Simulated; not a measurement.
# Ta2N7SrLi2, PBE: a self-consistent calculation at fixed positions

Program: an electronic-structure code (development build), plane waves with its own PAW datasets. The cell is a known structure type with other elements put in, at an estimated volume. It was generated, and needn't be a real material.

## Input

Lengths are in Å, energies in eV and positions fractional. Keys for the starting density, mixing and convergence are left out.

```yaml
crystal:
  lattice:
    - [0.0, 3.9607, 0.0]
    - [3.9607, 0.0, 0.0]
    - [1.98035, 1.98035, -9.124882]
  atoms:
    - { symbol: Ta, position: [0.38532, 0.38532, 0.22936] }
    - { symbol: Ta, position: [0.61468, 0.61468, 0.77064] }
    - { symbol: "N", position: [0.2817, 0.2817, 0.4366] }
    - { symbol: "N", position: [0.7183, 0.7183, 0.5634] }
    - { symbol: "N", position: [0.6014, 0.1014, 0.7972] }
    - { symbol: "N", position: [0.1014, 0.6014, 0.7972] }
    - { symbol: "N", position: [0.3986, 0.8986, 0.2028] }
    - { symbol: "N", position: [0.8986, 0.3986, 0.2028] }
    - { symbol: Sr, position: [0.0, 0.0, 0.0] }
    - { symbol: "N", position: [0.5, 0.5, 0.0] }
    - { symbol: Li, position: [0.75, 0.25, 0.5] }
    - { symbol: Li, position: [0.25, 0.75, 0.5] }
kpoints:
  mp_grid: { grid: [5, 5, 2], shift: [0.0, 0.0, 0.0] }
magnetization:
  spin_polarized: false
scf:
  occupations: { method: fermi_dirac }
  lower_state_search: "off"
hamiltonian:
  pseudopotentials: { kind: paw }
  xc: pbe
basis:
  ecutwfc: 420
```

## Result

- Free energy: -26505.8504 eV per cell, -2208.8209 eV per atom (its zero depends on the PAW datasets)
- Energy extrapolated to zero smearing: -26505.6995 eV per cell
- Valence electrons: 77
- k-points at the start of the run: 18
- Spin: not polarised

Electrons near each atom are the smooth valence density's integral over a sphere (radii in Å: Ta 1.40, N 1.02, Sr 1.40, Li 1.40). The spheres may overlap, only waves up to 11 Å⁻¹ are summed, and the values aren't ionic charges.

| Atom | Electrons |
|---|---|
| Ta 1 | 12.29 |
| Ta 2 | 12.29 |
| N 3 | 4.79 |
| N 4 | 4.79 |
| N 5 | 4.84 |
| N 6 | 4.84 |
| N 7 | 4.84 |
| N 8 | 4.84 |
| Sr 9 | 8.16 |
| N 10 | 4.71 |
| Li 11 | 3.35 |
| Li 12 | 3.35 |

Long-wave Fourier components of the smooth valence density, as its integral over the cell times exp(-iG·r), in electrons:

| h k l | d, Å | Re | Im |
|---|---|---|---|
| 0 0 1 | 9.125 | 8.01 | 0.00 |
| 0 0 2 | 4.562 | -10.4 | 0.00 |
| 0 1 0 | 3.871 | -12.0 | 0.00 |
| 0 1 1 | 3.871 | -12.0 | 0.00 |
| 1 0 0 | 3.871 | -12.0 | 0.00 |
| 1 0 1 | 3.871 | -12.0 | 0.00 |
| 0 1 -1 | 3.319 | 13.8 | 0.00 |
| 1 0 -1 | 3.319 | 13.8 | 0.00 |
| 0 1 2 | 3.319 | 13.8 | 0.00 |
| 1 0 2 | 3.319 | 13.8 | 0.00 |
| 0 0 3 | 3.042 | -13.9 | 0.00 |
| 1 1 1 | 2.801 | 9.51 | 0.00 |
| 1 -1 0 | 2.801 | 9.51 | 0.00 |
| 0 1 -2 | 2.684 | 6.00 | 0.00 |

This state isn't known to be the ground state.
